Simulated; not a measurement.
# Bi2Pr2, a composed functional: a self-consistent calculation at fixed positions

Program: an electronic-structure code (development build), plane waves with its own PAW datasets. The cell is a crystal's, with a point defect. It was generated, and needn't be a real material.

## Input

Lengths are in Å, energies in eV and positions fractional. Keys for the starting density, mixing and convergence are left out.

```yaml
crystal:
  lattice:
    - [-3.286405, 0.029776, 3.234495]
    - [3.383526, 0.002868, 3.331616]
    - [-0.026908, 6.547752, 0.032644]
  atoms:
    - { symbol: Bi, position: [0.004904, 0.99024, 0.041678] }
    - { symbol: Pr, position: [0.51006, 0.552497, 0.532055] }
    - { symbol: Pr, position: [0.061276, 0.02765, 0.543226] }
    - { symbol: Bi, position: [0.475965, 0.489211, 0.958442] }
kpoints:
  mp_grid: { grid: [4, 4, 3], shift: [0.5, 0.5, 0.0] }
magnetization:
  spin_polarized: false
scf:
  occupations: { method: methfessel_paxton, width: 0.0305 }
  lower_state_search: "off"
hamiltonian:
  pseudopotentials: { kind: paw }
  xc: { exchange: rpbe, correlation: vwn5 }
basis:
  ecutwfc: 420
```

## Result

- Free energy: -39045.4544 eV per cell, -9761.3636 eV per atom (its zero depends on the PAW datasets)
- Energy extrapolated to zero smearing: -39045.4540 eV per cell
- Valence electrons: 56
- k-points at the start of the run: 24
- Spin: not polarised

Electrons near each atom are the smooth valence density's integral over a sphere (radii in Å: Bi 1.40, Pr 1.40). The spheres may overlap, only waves up to 11 Å⁻¹ are summed, and the values aren't ionic charges.

| Atom | Electrons |
|---|---|
| Bi 1 | 12.87 |
| Pr 2 | 10.64 |
| Pr 3 | 10.57 |
| Bi 4 | 12.95 |

Long-wave Fourier components of the smooth valence density, as its integral over the cell times exp(-iG·r), in electrons:

| h k l | d, Å | Re | Im |
|---|---|---|---|
| 0 0 1 | 6.547 | 4.29 | 5.01 |
| 0 1 0 | 4.748 | 0.34 | 1.30 |
| 1 0 0 | 4.610 | -0.53 | -4.83 |
| 0 1 1 | 3.846 | 0.01 | -5.85 |
| 0 1 -1 | 3.841 | -0.38 | 3.37 |
| 1 0 1 | 3.793 | 1.73 | -4.17 |
| 1 0 -1 | 3.747 | -0.26 | 5.26 |
| 1 -1 0 | 3.334 | 30.1 | 0.26 |
| 1 1 0 | 3.282 | 28.4 | -3.50 |
| 0 0 2 | 3.274 | 26.1 | -5.90 |
| 1 -1 1 | 2.981 | 4.37 | 2.18 |
| 1 -1 -1 | 2.961 | 5.06 | -2.90 |
| 1 1 1 | 2.946 | 6.28 | 8.88 |
| 1 1 -1 | 2.922 | 4.63 | 4.39 |

This state isn't known to be the ground state.
